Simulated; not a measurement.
# Si4Ce4Ir4, PBE: a self-consistent calculation at fixed positions

Program: an electronic-structure code (development build), plane waves with its own PAW datasets. The cell matches entry 1535241 of the Crystallography Open Database, at 1.035 times its volume per atom.

## Input

Lengths are in Å, energies in eV and positions fractional. Keys for the starting density, mixing and convergence are left out.

```yaml
crystal:
  lattice:
    - [6.364434, 0.0, 0.0]
    - [0.0, 6.364434, 0.0]
    - [0.0, 0.0, 6.364434]
  atoms:
    - { symbol: Si, position: [0.9089, 0.9089, 0.9089] }
    - { symbol: Si, position: [0.5911, 0.0911, 0.4089] }
    - { symbol: Si, position: [0.4089, 0.5911, 0.0911] }
    - { symbol: Si, position: [0.0911, 0.4089, 0.5911] }
    - { symbol: Ce, position: [0.6183, 0.6183, 0.6183] }
    - { symbol: Ce, position: [0.8817, 0.3817, 0.1183] }
    - { symbol: Ce, position: [0.1183, 0.8817, 0.3817] }
    - { symbol: Ce, position: [0.3817, 0.1183, 0.8817] }
    - { symbol: Ir, position: [0.32816, 0.32816, 0.32816] }
    - { symbol: Ir, position: [0.17184, 0.67184, 0.82816] }
    - { symbol: Ir, position: [0.82816, 0.17184, 0.67184] }
    - { symbol: Ir, position: [0.67184, 0.82816, 0.17184] }
kpoints:
  mp_grid: { grid: [3, 3, 3], shift: [0.0, 0.0, 0.0] }
magnetization:
  spin_polarized: false
scf:
  occupations: { method: fermi_dirac }
  lower_state_search: "off"
hamiltonian:
  pseudopotentials: { kind: paw }
  xc: pbe
basis:
  ecutwfc: 420
```

## Result

- Free energy: -76597.6684 eV per cell, -6383.1390 eV per atom (its zero depends on the PAW datasets)
- Energy extrapolated to zero smearing: -76597.2120 eV per cell
- Valence electrons: 132
- k-points at the start of the run: 4
- Spin: not polarised

Electrons near each atom are the smooth valence density's integral over a sphere (radii in Å: Si 1.40, Ce 1.40, Ir 1.40). The spheres may overlap, only waves up to 11 Å⁻¹ are summed, and the values aren't ionic charges.

| Atom | Electrons |
|---|---|
| Si 1 | 3.96 |
| Si 2 | 3.96 |
| Si 3 | 3.96 |
| Si 4 | 3.96 |
| Ce 5 | 9.27 |
| Ce 6 | 9.27 |
| Ce 7 | 9.27 |
| Ce 8 | 9.27 |
| Ir 9 | 16.26 |
| Ir 10 | 16.26 |
| Ir 11 | 16.26 |
| Ir 12 | 16.26 |

Long-wave Fourier components of the smooth valence density, as its integral over the cell times exp(-iG·r), in electrons:

| h k l | d, Å | Re | Im |
|---|---|---|---|
| 0 1 1 | 4.500 | 0.00 | 11.4 |
| 0 1 -1 | 4.500 | 0.00 | 11.4 |
| 1 0 1 | 4.500 | 0.00 | 11.4 |
| 1 0 -1 | 4.500 | 0.00 | -11.4 |
| 1 1 0 | 4.500 | 0.00 | 11.4 |
| 1 -1 0 | 4.500 | 0.00 | 11.4 |
| 1 1 1 | 3.675 | -10.5 | 23.9 |
| 1 1 -1 | 3.675 | -10.5 | -23.9 |
| 1 -1 1 | 3.675 | -10.5 | -23.9 |
| 1 -1 -1 | 3.675 | -10.5 | 23.9 |
| 0 0 2 | 3.182 | -19.7 | 0.00 |
| 0 2 0 | 3.182 | -19.7 | 0.00 |
| 2 0 0 | 3.182 | -19.7 | 0.00 |
| 0 1 2 | 2.846 | 0.00 | 0.22 |

This state isn't known to be the ground state.
